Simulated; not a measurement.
# CuCaO6, PBE with spin-orbit coupling: a self-consistent calculation at fixed positions

Program: an electronic-structure code (development build), plane waves with its own PAW datasets. The cell is a known structure type with other elements put in, at an estimated volume. It was generated, and needn't be a real material.

## Input

Lengths are in Å, energies in eV and positions fractional. Keys for the starting density, mixing and convergence are left out.

```yaml
crystal:
  lattice:
    - [2.48609306, 4.30603696, 0.0]
    - [-2.48609306, 4.30603696, 0.0]
    - [0.0, -2.87069196, 4.39601318]
  atoms:
    - { symbol: Cu, position: [0.0, 0.0, 0.0], spin: 1, spin_axis: [-0.89535, 0.43707, 0.08559] }
    - { symbol: Ca, position: [0.5, 0.5, 0.5] }
    - { symbol: O, position: [0.22, 0.63, 0.775] }
    - { symbol: O, position: [0.925, 0.22, 0.775] }
    - { symbol: O, position: [0.63, 0.925, 0.775] }
    - { symbol: O, position: [0.78, 0.37, 0.225] }
    - { symbol: O, position: [0.075, 0.78, 0.225] }
    - { symbol: O, position: [0.37, 0.075, 0.225] }
kpoints:
  mp_grid: { grid: [5, 5, 4], shift: [0.5, 0.5, 0.0] }
magnetization:
  noncollinear: true
  spin_orbit: true
scf:
  occupations: { method: fermi_dirac }
hamiltonian:
  pseudopotentials: { kind: paw_fr }
  xc: pbe
basis:
  ecutwfc: 420
```

## Result

- Free energy: -11830.4723 eV per cell, -1478.8090 eV per atom (its zero depends on the PAW datasets)
- Energy extrapolated to zero smearing: -11830.3879 eV per cell
- Valence electrons: 65
- k-points at the start of the run: 51
- Spin: spinor wavefunctions
- Total spin moment of the cell: about (-4.5, 2.2, 0.5) μB

Electrons near each atom are the smooth valence density's integral over a sphere (radii in Å: Cu 1.40, Ca 1.40, O 0.95). The spheres may overlap, only waves up to 11 Å⁻¹ are summed, and the values aren't ionic charges. The spin moments are the program's own, under a smooth weight round each atom that overlaps its neighbours', so an atom can show some of a neighbour's spin and they needn't add up to the total.

| Atom | Electrons | Spin moment (x, y, z), μB |
|---|---|---|
| Cu 1 | 21.51 | -0.24, 0.12, 0.03 |
| Ca 2 | 9.13 | -0.08, 0.04, 0.01 |
| O 3 | 5.43 | -0.70, 0.35, 0.07 |
| O 4 | 5.43 | -0.70, 0.35, 0.07 |
| O 5 | 5.43 | -0.70, 0.35, 0.07 |
| O 6 | 5.43 | -0.70, 0.35, 0.07 |
| O 7 | 5.43 | -0.70, 0.35, 0.07 |
| O 8 | 5.43 | -0.70, 0.35, 0.07 |

Long-wave Fourier components of the smooth valence density, as its integral over the cell times exp(-iG·r), in electrons:

| h k l | d, Å | Re | Im |
|---|---|---|---|
| 0 0 1 | 4.396 | 13.8 | 0.00 |
| 0 1 0 | 4.093 | 12.8 | 0.00 |
| 1 0 0 | 4.093 | 12.8 | 0.00 |
| 1 1 -1 | 4.093 | 12.8 | 0.00 |
| 0 1 -1 | 3.605 | 24.2 | 0.00 |
| 1 0 -1 | 3.605 | 24.2 | 0.00 |
| 1 1 0 | 3.605 | 24.2 | 0.00 |
| 0 1 1 | 2.618 | 17.3 | 0.00 |
| 1 0 1 | 2.618 | 17.3 | 0.00 |
| 1 1 -2 | 2.618 | 17.3 | 0.00 |
| 1 -1 0 | 2.486 | 7.23 | 0.00 |
| 1 2 -1 | 2.486 | 7.23 | 0.00 |
| 2 1 -1 | 2.486 | 7.23 | 0.00 |
| 0 1 -2 | 2.249 | 5.78 | 0.00 |

This state isn't known to be the ground state.
